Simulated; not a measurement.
# ErSi2Os2H6FeMg2, r2SCAN: a self-consistent calculation at fixed positions

Program: an electronic-structure code (development build), plane waves with its own PAW datasets. The cell is a stack of two films. It was generated, and needn't be a real material.

## Input

Lengths are in Å, energies in eV and positions fractional. Keys for the starting density, mixing and convergence are left out.

```yaml
crystal:
  lattice:
    - [5.21075, 0.001302, 0.012818]
    - [1.937032, 3.988573, -0.001756]
    - [0.021428, -0.014269, 8.723972]
  atoms:
    - { symbol: Er, position: [0.332391, 0.371516, 0.06479] }
    - { symbol: Si, position: [0.727786, 0.664864, 0.238165] }
    - { symbol: Si, position: [0.257049, 0.915754, 0.373445] }
    - { symbol: Os, position: [0.892818, 0.102315, 0.177245] }
    - { symbol: Os, position: [0.050859, 0.509474, 0.417341] }
    - { symbol: H, position: [0.877843, 0.466081, 0.692355] }
    - { symbol: H, position: [0.011705, 0.085735, 0.903856] }
    - { symbol: H, position: [0.564719, 0.051364, 0.890245] }
    - { symbol: H, position: [0.389733, 0.407477, 0.68659] }
    - { symbol: H, position: [0.355607, 0.893516, 0.690713] }
    - { symbol: H, position: [0.026688, 0.582532, 0.884696] }
    - { symbol: Fe, position: [0.515847, 0.593563, 0.598149] }
    - { symbol: Mg, position: [0.860999, 0.892804, 0.683309] }
    - { symbol: Mg, position: [0.515917, 0.602224, 0.884322] }
kpoints:
  mp_grid: { grid: [4, 5, 2], shift: [0.0, 0.5, 0.0] }
magnetization:
  spin_polarized: false
scf:
  occupations: { method: fermi_dirac, width: 0.0491 }
  lower_state_search: standard
hamiltonian:
  pseudopotentials: { kind: paw }
  xc: r2scan
basis:
  ecutwfc: 500
```

## Result

- Free energy: -44597.8463 eV per cell, -3185.5604 eV per atom (its zero depends on the PAW datasets)
- Energy extrapolated to zero smearing: -44597.7685 eV per cell
- Valence electrons: 104
- k-points at the start of the run: 22
- Spin: not polarised

Electrons near each atom are the smooth valence density's integral over a sphere (radii in Å: Er 1.40, Si 1.40, Os 1.40, H 0.66, Fe 1.40, Mg 1.40). The spheres may overlap, only waves up to 11 Å⁻¹ are summed, and the values aren't ionic charges.

| Atom | Electrons |
|---|---|
| Er 1 | 20.16 |
| Si 2 | 4.03 |
| Si 3 | 3.67 |
| Os 4 | 14.91 |
| Os 5 | 14.94 |
| H 6 | 0.61 |
| H 7 | 0.53 |
| H 8 | 0.67 |
| H 9 | 0.72 |
| H 10 | 0.74 |
| H 11 | 0.64 |
| Fe 12 | 16.10 |
| Mg 13 | 8.87 |
| Mg 14 | 9.10 |

Long-wave Fourier components of the smooth valence density, as its integral over the cell times exp(-iG·r), in electrons:

| h k l | d, Å | Re | Im |
|---|---|---|---|
| 0 0 1 | 8.724 | 2.37 | -6.65 |
| 1 0 0 | 4.687 | -3.99 | -3.72 |
| 0 0 2 | 4.362 | 7.16 | -20.0 |
| 1 0 1 | 4.139 | -16.6 | -26.6 |
| 1 0 -1 | 4.119 | -2.78 | 10.1 |
| 1 1 0 | 4.028 | 10.6 | 12.2 |
| 0 1 0 | 3.988 | -24.5 | 0.77 |
| 1 1 1 | 3.659 | 12.1 | 19.0 |
| 1 1 -1 | 3.655 | -3.25 | 5.46 |
| 0 1 -1 | 3.631 | 23.7 | -16.0 |
| 0 1 1 | 3.623 | -15.2 | -22.3 |
| 1 0 2 | 3.202 | -8.80 | -9.25 |
| 1 0 -2 | 3.184 | -15.4 | -27.3 |
| 1 1 2 | 2.962 | 1.94 | -10.0 |

This state isn't known to be the ground state.
